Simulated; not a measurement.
# CrAl4Ag4, a composed functional: a self-consistent calculation at fixed positions

Program: an electronic-structure code (development build), plane waves with its own PAW datasets. The cell is a stack of two films. It was generated, and needn't be a real material.

## Input

Lengths are in Å, energies in eV and positions fractional. Keys for the starting density, mixing and convergence are left out.

```yaml
crystal:
  lattice:
    - [2.760074, -0.039578, 0.034227]
    - [-1.205778, 2.46159, -0.046642]
    - [0.28669, -0.298688, 23.265586]
  atoms:
    - { symbol: Cr, position: [0.634231, 0.873627, 0.040602] }
    - { symbol: Al, position: [0.706137, 0.204137, 0.244027] }
    - { symbol: Al, position: [0.322427, 0.492636, 0.705114] }
    - { symbol: Al, position: [0.024328, 0.812575, 0.149368] }
    - { symbol: Al, position: [0.681008, 0.144014, 0.593591] }
    - { symbol: Ag, position: [0.073542, 0.843128, 0.484389] }
    - { symbol: Ag, position: [0.720644, 0.248406, 0.933082] }
    - { symbol: Ag, position: [0.373733, 0.552975, 0.366621] }
    - { symbol: Ag, position: [0.120206, 0.864609, 0.801489] }
kpoints:
  mp_grid: { grid: [7, 7, 1], shift: [0.5, 0.5, 0.0] }
magnetization:
  spin_polarized: false
scf:
  occupations: { method: fermi_dirac, width: 0.0671 }
  lower_state_search: "off"
hamiltonian:
  pseudopotentials: { kind: paw }
  xc: { exchange: b88, correlation: lda }
basis:
  ecutwfc: 420
```

## Result

- Free energy: -36267.0456 eV per cell, -4029.6717 eV per atom (its zero depends on the PAW datasets)
- Energy extrapolated to zero smearing: -36266.9976 eV per cell
- Valence electrons: 102
- k-points at the start of the run: 25
- Spin: not polarised

Electrons near each atom are the smooth valence density's integral over a sphere (radii in Å: Cr 1.40, Al 1.40, Ag 1.40). The spheres may overlap, only waves up to 11 Å⁻¹ are summed, and the values aren't ionic charges.

| Atom | Electrons |
|---|---|
| Cr 1 | 13.14 |
| Al 2 | 2.17 |
| Al 3 | 2.18 |
| Al 4 | 2.22 |
| Al 5 | 2.07 |
| Ag 6 | 18.16 |
| Ag 7 | 18.14 |
| Ag 8 | 18.12 |
| Ag 9 | 18.23 |

Long-wave Fourier components of the smooth valence density, as its integral over the cell times exp(-iG·r), in electrons:

| h k l | d, Å | Re | Im |
|---|---|---|---|
| 0 0 1 | 23.255 | 3.87 | 5.35 |
| 0 0 2 | 11.627 | 20.8 | 33.4 |
| 0 0 3 | 7.752 | -2.70 | -15.4 |
| 0 0 4 | 5.814 | 8.08 | -5.29 |
| 0 0 5 | 4.651 | 5.37 | 8.59 |
| 0 0 6 | 3.876 | 9.47 | 5.29 |
| 0 0 7 | 3.322 | -47.2 | -1.39 |
| 0 0 8 | 2.907 | -6.42 | -3.04 |
| 0 0 9 | 2.584 | -22.9 | -43.9 |
| 1 0 0 | 2.461 | 2.57 | -3.14 |
| 1 0 1 | 2.450 | -10.7 | 35.2 |
| 1 0 -1 | 2.445 | -7.04 | 10.4 |
| 0 1 0 | 2.443 | 8.57 | 15.4 |
| 0 1 -1 | 2.437 | 6.92 | -24.6 |

This state isn't known to be the ground state.
